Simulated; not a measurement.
# YCl6LiCs2, r2SCAN: a self-consistent calculation at fixed positions

Program: an electronic-structure code (development build), plane waves with its own PAW datasets. The cell matches entry 4344486 of the Crystallography Open Database, at 1.020 times its volume per atom.

## Input

Lengths are in Å, energies in eV and positions fractional. Keys for the starting density, mixing and convergence are left out.

```yaml
crystal:
  lattice:
    - [0.0, 5.278455, 5.278455]
    - [5.278455, 0.0, 5.278455]
    - [5.278455, 5.278455, 0.0]
  atoms:
    - { symbol: "Y", position: [0.0, 0.0, 0.0] }
    - { symbol: Cl, position: [0.74954, 0.25046, 0.25046] }
    - { symbol: Cl, position: [0.25046, 0.74954, 0.25046] }
    - { symbol: Cl, position: [0.25046, 0.74954, 0.74954] }
    - { symbol: Cl, position: [0.74954, 0.25046, 0.74954] }
    - { symbol: Cl, position: [0.25046, 0.25046, 0.74954] }
    - { symbol: Cl, position: [0.74954, 0.74954, 0.25046] }
    - { symbol: Li, position: [0.5, 0.5, 0.5] }
    - { symbol: Cs, position: [0.25, 0.25, 0.25] }
    - { symbol: Cs, position: [0.75, 0.75, 0.75] }
kpoints:
  mp_grid: { grid: [3, 3, 3], shift: [0.0, 0.0, 0.0] }
magnetization:
  spin_polarized: false
scf:
  occupations: { method: fermi_dirac }
  lower_state_search: "off"
hamiltonian:
  pseudopotentials: { kind: paw }
  xc: r2scan
basis:
  ecutwfc: 500
```

## Result

- Free energy: -21962.4585 eV per cell, -2196.2458 eV per atom (its zero depends on the PAW datasets)
- Energy extrapolated to zero smearing: -21962.4585 eV per cell
- Valence electrons: 74
- k-points at the start of the run: 4
- Spin: not polarised

Electrons near each atom are the smooth valence density's integral over a sphere (radii in Å: Y 1.40, Cl 1.28, Li 1.40, Cs 1.40). The spheres may overlap, only waves up to 11 Å⁻¹ are summed, and the values aren't ionic charges.

| Atom | Electrons |
|---|---|
| Y 1 | 8.77 |
| Cl 2 | 6.26 |
| Cl 3 | 6.26 |
| Cl 4 | 6.26 |
| Cl 5 | 6.26 |
| Cl 6 | 6.26 |
| Cl 7 | 6.26 |
| Li 8 | 2.47 |
| Cs 9 | 6.67 |
| Cs 10 | 6.67 |

Long-wave Fourier components of the smooth valence density, as its integral over the cell times exp(-iG·r), in electrons:

| h k l | d, Å | Re | Im |
|---|---|---|---|
| 0 0 1 | 6.095 | 6.10 | 0.00 |
| 0 1 0 | 6.095 | 6.10 | 0.00 |
| 1 0 0 | 6.095 | 6.10 | 0.00 |
| 1 1 1 | 6.095 | 6.10 | 0.00 |
| 0 1 1 | 5.279 | 9.70 | 0.00 |
| 1 0 1 | 5.279 | 9.70 | 0.00 |
| 1 1 0 | 5.279 | 9.70 | 0.00 |
| 0 1 -1 | 3.732 | 7.72 | 0.00 |
| 1 0 -1 | 3.732 | 7.72 | 0.00 |
| 1 1 2 | 3.732 | 7.72 | 0.00 |
| 1 -1 0 | 3.732 | 7.72 | 0.00 |
| 1 2 1 | 3.732 | 7.72 | 0.00 |
| 2 1 1 | 3.732 | 7.72 | 0.00 |
| 0 1 2 | 3.183 | 3.70 | 0.00 |

This state isn't known to be the ground state.
